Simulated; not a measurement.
# Se8Lu8, PBE: a self-consistent calculation at fixed positions

Program: an electronic-structure code (development build), plane waves with its own PAW datasets. The cell is a slab in vacuum. It was generated, and needn't be a real material.

## Input

Lengths are in Å, energies in eV and positions fractional. Keys for the starting density, mixing and convergence are left out.

```yaml
crystal:
  lattice:
    - [4.002713, 0.0, 0.0]
    - [1.990509, -3.484399, 0.0]
    - [0.0, 0.0, 35.993914]
  atoms:
    - { symbol: Se, position: [0.606041, 0.571366, 0.025413] }
    - { symbol: Se, position: [0.879954, 0.885442, 0.116546] }
    - { symbol: Se, position: [0.277261, 0.216147, 0.206748] }
    - { symbol: Se, position: [0.611364, 0.571241, 0.299918] }
    - { symbol: Se, position: [0.884273, 0.906141, 0.386127] }
    - { symbol: Se, position: [0.244734, 0.203337, 0.481058] }
    - { symbol: Se, position: [0.57846, 0.545646, 0.567322] }
    - { symbol: Se, position: [0.925635, 0.830605, 0.663601] }
    - { symbol: Lu, position: [0.237021, 0.275318, 0.071353] }
    - { symbol: Lu, position: [0.592577, 0.570477, 0.157902] }
    - { symbol: Lu, position: [0.895309, 0.928831, 0.250672] }
    - { symbol: Lu, position: [0.234405, 0.259229, 0.340344] }
    - { symbol: Lu, position: [0.58107, 0.568405, 0.434036] }
    - { symbol: Lu, position: [0.983527, 0.878707, 0.525596] }
    - { symbol: Lu, position: [0.244507, 0.238681, 0.614209] }
    - { symbol: Lu, position: [0.55714, 0.551241, 0.706713] }
kpoints:
  mp_grid: { grid: [5, 5, 1], shift: [0.0, 0.0, 0.0] }
magnetization:
  spin_polarized: false
scf:
  occupations: { method: fermi_dirac }
  lower_state_search: "off"
hamiltonian:
  pseudopotentials: { kind: paw }
  xc: pbe
basis:
  ecutwfc: 420
```

## Result

- Free energy: -161633.6851 eV per cell, -10102.1053 eV per atom (its zero depends on the PAW datasets)
- Energy extrapolated to zero smearing: -161633.5570 eV per cell
- Valence electrons: 328
- k-points at the start of the run: 13
- Spin: not polarised

Electrons near each atom are the smooth valence density's integral over a sphere (radii in Å: Se 1.40, Lu 1.40). The spheres may overlap, only waves up to 11 Å⁻¹ are summed, and the values aren't ionic charges.

| Atom | Electrons |
|---|---|
| Se 1 | 14.96 |
| Se 2 | 15.31 |
| Se 3 | 15.20 |
| Se 4 | 15.25 |
| Se 5 | 15.18 |
| Se 6 | 15.23 |
| Se 7 | 15.26 |
| Se 8 | 15.21 |
| Lu 9 | 22.86 |
| Lu 10 | 22.93 |
| Lu 11 | 22.88 |
| Lu 12 | 22.96 |
| Lu 13 | 22.84 |
| Lu 14 | 23.02 |
| Lu 15 | 22.87 |
| Lu 16 | 22.76 |

Long-wave Fourier components of the smooth valence density, as its integral over the cell times exp(-iG·r), in electrons:

| h k l | d, Å | Re | Im |
|---|---|---|---|
| 0 0 1 | 35.994 | -73.9 | -79.1 |
| 0 0 2 | 17.997 | 3.82 | -72.0 |
| 0 0 3 | 11.998 | 18.4 | -17.2 |
| 0 0 4 | 8.998 | -10.1 | -4.84 |
| 0 0 5 | 7.199 | -22.7 | -14.8 |
| 0 0 6 | 5.999 | 4.45 | -23.3 |
| 0 0 7 | 5.142 | 7.12 | -1.39 |
| 0 0 8 | 4.499 | -12.9 | 2.48 |
| 0 0 9 | 3.999 | -8.54 | -16.1 |
| 0 0 10 | 3.599 | -9.38 | -26.9 |
| 0 1 0 | 3.484 | -26.0 | 2.49 |
| 1 0 0 | 3.476 | -14.2 | 1.88 |
| 0 1 1 | 3.468 | -17.6 | -16.1 |
| 0 1 -1 | 3.468 | -0.08 | 5.16 |

This state isn't known to be the ground state.
